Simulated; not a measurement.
# AlPtCa3, PBE with spin-orbit coupling: a self-consistent calculation at fixed positions

Program: an electronic-structure code (development build), plane waves with its own PAW datasets. The cell is a known structure type with other elements put in, at an estimated volume. It was generated, and needn't be a real material.

## Input

Lengths are in Å, energies in eV and positions fractional. Keys for the starting density, mixing and convergence are left out.

```yaml
crystal:
  lattice:
    - [4.849187, 0.0, 0.0]
    - [0.0, 4.849187, 0.0]
    - [0.0, 0.0, 4.849187]
  atoms:
    - { symbol: Al, position: [0.5, 0.5, 0.5] }
    - { symbol: Pt, position: [0.0, 0.0, 0.0] }
    - { symbol: Ca, position: [0.0, 0.5, 0.5] }
    - { symbol: Ca, position: [0.5, 0.0, 0.5] }
    - { symbol: Ca, position: [0.5, 0.5, 0.0] }
kpoints:
  mp_grid: { grid: [4, 4, 4], shift: [0.0, 0.0, 0.0] }
magnetization:
  noncollinear: true
  spin_orbit: true
scf:
  occupations: { method: fermi_dirac }
hamiltonian:
  pseudopotentials: { kind: paw_fr }
  xc: pbe
basis:
  ecutwfc: 420
```

## Result

- Free energy: -18541.0001 eV per cell, -3708.2000 eV per atom (its zero depends on the PAW datasets)
- Energy extrapolated to zero smearing: -18540.9425 eV per cell
- Valence electrons: 51
- k-points at the start of the run: 10
- Spin: spinor wavefunctions, with every site's spin moment under 0.01 μB

Electrons near each atom are the smooth valence density's integral over a sphere (radii in Å: Al 1.40, Pt 1.40, Ca 1.40). The spheres may overlap, only waves up to 11 Å⁻¹ are summed, and the values aren't ionic charges.

| Atom | Electrons |
|---|---|
| Al 1 | 2.86 |
| Pt 2 | 16.74 |
| Ca 3 | 8.79 |
| Ca 4 | 8.79 |
| Ca 5 | 8.79 |

Long-wave Fourier components of the smooth valence density, as its integral over the cell times exp(-iG·r), in electrons:

| h k l | d, Å | Re | Im |
|---|---|---|---|
| 0 0 1 | 4.849 | 5.31 | 0.00 |
| 0 1 0 | 4.849 | 5.31 | 0.00 |
| 1 0 0 | 4.849 | 5.31 | 0.00 |
| 0 1 1 | 3.429 | 6.96 | 0.00 |
| 0 1 -1 | 3.429 | 6.96 | 0.00 |
| 1 0 1 | 3.429 | 6.96 | 0.00 |
| 1 0 -1 | 3.429 | 6.96 | 0.00 |
| 1 1 0 | 3.429 | 6.96 | 0.00 |
| 1 -1 0 | 3.429 | 6.96 | 0.00 |
| 1 1 1 | 2.800 | 25.6 | 0.00 |
| 1 1 -1 | 2.800 | 25.6 | 0.00 |
| 1 -1 1 | 2.800 | 25.6 | 0.00 |
| 1 -1 -1 | 2.800 | 25.6 | 0.00 |
| 0 0 2 | 2.425 | 22.4 | 0.00 |

This state isn't known to be the ground state.
